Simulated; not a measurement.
# Cd2H2Pt8, PBE: a self-consistent calculation at fixed positions

Program: an electronic-structure code (development build), plane waves with its own PAW datasets. The cell is a known structure type with other elements put in, then strained and with its atoms displaced. It was generated, and needn't be a real material.

## Input

Lengths are in Å, energies in eV and positions fractional. Keys for the starting density, mixing and convergence are left out.

```yaml
crystal:
  lattice:
    - [-0.002446, 5.500927, 0.003793]
    - [5.491853, -0.002446, -0.00102]
    - [2.745808, 2.745134, -5.946945]
  atoms:
    - { symbol: Cd, position: [0.355171, 0.098061, 0.764323] }
    - { symbol: Cd, position: [0.57403, 0.841542, 0.301237] }
    - { symbol: H, position: [0.849718, 0.633202, 0.755482] }
    - { symbol: H, position: [0.133024, 0.379568, 0.219977] }
    - { symbol: Pt, position: [0.953144, 0.282109, 0.941061] }
    - { symbol: Pt, position: [0.773024, 0.121112, 0.431409] }
    - { symbol: Pt, position: [0.674411, 0.799845, 0.98134] }
    - { symbol: Pt, position: [0.367168, 0.44189, 0.4079] }
    - { symbol: Pt, position: [0.060135, 0.795271, 0.089548] }
    - { symbol: Pt, position: [0.240849, 0.91267, 0.588034] }
    - { symbol: Pt, position: [0.325361, 0.18875, 0.080138] }
    - { symbol: Pt, position: [0.720647, 0.593121, 0.567958] }
kpoints:
  mp_grid: { grid: [4, 4, 3], shift: [0.5, 0.5, 0.5] }
magnetization:
  spin_polarized: false
scf:
  occupations: { method: fermi_dirac }
  lower_state_search: "off"
hamiltonian:
  pseudopotentials: { kind: paw }
  xc: pbe
basis:
  ecutwfc: 420
```

## Result

- Free energy: -116709.9061 eV per cell, -9725.8255 eV per atom (its zero depends on the PAW datasets)
- Energy extrapolated to zero smearing: -116709.7538 eV per cell
- Valence electrons: 186
- k-points at the start of the run: 24
- Spin: not polarised

Electrons near each atom are the smooth valence density's integral over a sphere (radii in Å: Cd 1.40, H 0.66, Pt 1.40). The spheres may overlap, only waves up to 11 Å⁻¹ are summed, and the values aren't ionic charges.

| Atom | Electrons |
|---|---|
| Cd 1 | 20.25 |
| Cd 2 | 20.42 |
| H 3 | 0.61 |
| H 4 | 0.61 |
| Pt 5 | 16.95 |
| Pt 6 | 16.99 |
| Pt 7 | 17.17 |
| Pt 8 | 17.28 |
| Pt 9 | 17.35 |
| Pt 10 | 17.40 |
| Pt 11 | 17.11 |
| Pt 12 | 17.06 |

Long-wave Fourier components of the smooth valence density, as its integral over the cell times exp(-iG·r), in electrons:

| h k l | d, Å | Re | Im |
|---|---|---|---|
| 0 0 1 | 5.948 | -1.69 | -7.93 |
| 1 0 0 | 4.996 | -19.9 | -3.48 |
| 1 0 1 | 4.990 | 33.2 | 0.51 |
| 0 1 1 | 4.987 | 22.8 | -1.08 |
| 0 1 0 | 4.986 | 30.5 | 4.96 |
| 1 -1 0 | 3.888 | 15.3 | -6.55 |
| 1 1 1 | 3.885 | 0.32 | -6.15 |
| 1 -1 -1 | 3.256 | -25.3 | 3.53 |
| 1 1 0 | 3.254 | -26.3 | -16.8 |
| 1 -1 1 | 3.253 | 33.1 | -7.66 |
| 1 1 2 | 3.252 | 8.69 | 1.87 |
| 1 0 -1 | 3.219 | 11.3 | -12.6 |
| 0 1 2 | 3.216 | 8.35 | -5.64 |
| 1 0 2 | 3.215 | -2.20 | 4.14 |

This state isn't known to be the ground state.
